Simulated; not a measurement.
# Zr2Ge2Br2, PBE: a self-consistent calculation at fixed positions

Program: an electronic-structure code (development build), plane waves with its own PAW datasets. The cell is a known structure type with other elements put in, at an estimated volume. It was generated, and needn't be a real material.

## Input

Lengths are in Å, energies in eV and positions fractional. Keys for the starting density, mixing and convergence are left out.

```yaml
crystal:
  lattice:
    - [4.43432, 0.0, 0.0]
    - [0.0, 3.857944, 0.0]
    - [0.0, 0.0, 9.37391]
  atoms:
    - { symbol: Zr, position: [0.0, 0.5, 0.095] }
    - { symbol: Zr, position: [0.5, 0.0, 0.905] }
    - { symbol: Ge, position: [0.0, 0.0, 0.965] }
    - { symbol: Ge, position: [0.5, 0.5, 0.035] }
    - { symbol: Br, position: [0.0, 0.0, 0.35] }
    - { symbol: Br, position: [0.5, 0.5, 0.65] }
kpoints:
  mp_grid: { grid: [4, 5, 2], shift: [0.0, 0.0, 0.0] }
magnetization:
  spin_polarized: false
scf:
  occupations: { method: cold, width: 0.1748 }
  lower_state_search: "off"
hamiltonian:
  pseudopotentials: { kind: paw }
  xc: pbe
basis:
  ecutwfc: 420
```

## Result

- Free energy: -22520.5819 eV per cell, -3753.4303 eV per atom (its zero depends on the PAW datasets)
- Energy extrapolated to zero smearing: -22520.5798 eV per cell
- Valence electrons: 66
- k-points at the start of the run: 18
- Spin: not polarised

Electrons near each atom are the smooth valence density's integral over a sphere (radii in Å: Zr 1.40, Ge 1.40, Br 1.40). The spheres may overlap, only waves up to 11 Å⁻¹ are summed, and the values aren't ionic charges.

| Atom | Electrons |
|---|---|
| Zr 1 | 10.76 |
| Zr 2 | 10.76 |
| Ge 3 | 14.12 |
| Ge 4 | 14.12 |
| Br 5 | 5.96 |
| Br 6 | 5.96 |

Long-wave Fourier components of the smooth valence density, as its integral over the cell times exp(-iG·r), in electrons:

| h k l | d, Å | Re | Im |
|---|---|---|---|
| 0 0 1 | 9.374 | 36.6 | 0.00 |
| 0 0 2 | 4.687 | 24.9 | 0.00 |
| 1 0 1 | 4.008 | 0.00 | -10.7 |
| 1 0 -1 | 4.008 | 0.00 | 10.7 |
| 0 1 1 | 3.568 | 0.00 | 6.32 |
| 0 1 -1 | 3.568 | 0.00 | -6.32 |
| 1 0 2 | 3.221 | 0.00 | 2.64 |
| 1 0 -2 | 3.221 | 0.00 | -2.64 |
| 0 0 3 | 3.125 | 19.4 | 0.00 |
| 0 1 2 | 2.979 | 0.00 | 24.5 |
| 0 1 -2 | 2.979 | 0.00 | -24.5 |
| 1 1 0 | 2.911 | 12.9 | 0.00 |
| 1 -1 0 | 2.911 | 12.9 | 0.00 |
| 1 1 1 | 2.780 | 6.34 | 0.00 |

This state isn't known to be the ground state.
